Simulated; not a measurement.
# Mo2Ge2N2, PBE: a self-consistent calculation at fixed positions

Program: an electronic-structure code (development build), plane waves with its own PAW datasets. The cell is a known structure type with other elements put in, then strained and with its atoms displaced. It was generated, and needn't be a real material.

## Input

Lengths are in Å, energies in eV and positions fractional. Keys for the starting density, mixing and convergence are left out.

```yaml
crystal:
  lattice:
    - [3.089424, -0.013371, 0.07945]
    - [-0.013371, 3.097534, 0.038704]
    - [0.201138, 0.097986, 7.580092]
  atoms:
    - { symbol: Mo, position: [0.012043, 0.51836, 0.894118] }
    - { symbol: Mo, position: [0.472749, 0.015618, 0.105021] }
    - { symbol: Ge, position: [0.008993, 0.509796, 0.347787] }
    - { symbol: Ge, position: [0.523101, 0.999819, 0.674221] }
    - { symbol: "N", position: [0.012981, 0.492314, 0.611508] }
    - { symbol: "N", position: [0.483968, 0.018449, 0.377819] }
kpoints:
  mp_grid: { grid: [6, 6, 3], shift: [0.5, 0.5, 0.0] }
magnetization:
  spin_polarized: false
scf:
  occupations: { method: fermi_dirac }
  lower_state_search: "off"
hamiltonian:
  pseudopotentials: { kind: paw }
  xc: pbe
basis:
  ecutwfc: 420
```

## Result

- Free energy: -19266.0195 eV per cell, -3211.0033 eV per atom (its zero depends on the PAW datasets)
- Energy extrapolated to zero smearing: -19265.9348 eV per cell
- Valence electrons: 66
- k-points at the start of the run: 54
- Spin: not polarised

Electrons near each atom are the smooth valence density's integral over a sphere (radii in Å: Mo 1.40, Ge 1.40, N 1.02). The spheres may overlap, only waves up to 11 Å⁻¹ are summed, and the values aren't ionic charges.

| Atom | Electrons |
|---|---|
| Mo 1 | 12.92 |
| Mo 2 | 12.93 |
| Ge 3 | 13.34 |
| Ge 4 | 13.20 |
| N 5 | 4.91 |
| N 6 | 4.93 |

Long-wave Fourier components of the smooth valence density, as its integral over the cell times exp(-iG·r), in electrons:

| h k l | d, Å | Re | Im |
|---|---|---|---|
| 0 0 1 | 7.571 | -0.45 | 0.76 |
| 0 0 2 | 3.785 | -4.35 | 1.46 |
| 0 1 0 | 3.097 | 0.01 | 0.19 |
| 1 0 0 | 3.086 | 0.18 | -1.75 |
| 1 0 1 | 2.912 | -3.39 | -3.88 |
| 0 1 1 | 2.892 | 0.61 | 2.80 |
| 0 1 -1 | 2.841 | 1.93 | -2.56 |
| 1 0 -1 | 2.807 | 0.87 | 1.43 |
| 0 0 3 | 2.523 | 15.1 | -3.24 |
| 1 0 2 | 2.456 | 3.30 | 19.9 |
| 0 1 2 | 2.428 | -3.89 | -21.0 |
| 0 1 -2 | 2.367 | -0.84 | 20.0 |
| 1 0 -2 | 2.333 | 1.34 | -20.8 |
| 1 -1 0 | 2.197 | -30.4 | -0.67 |

This state isn't known to be the ground state.
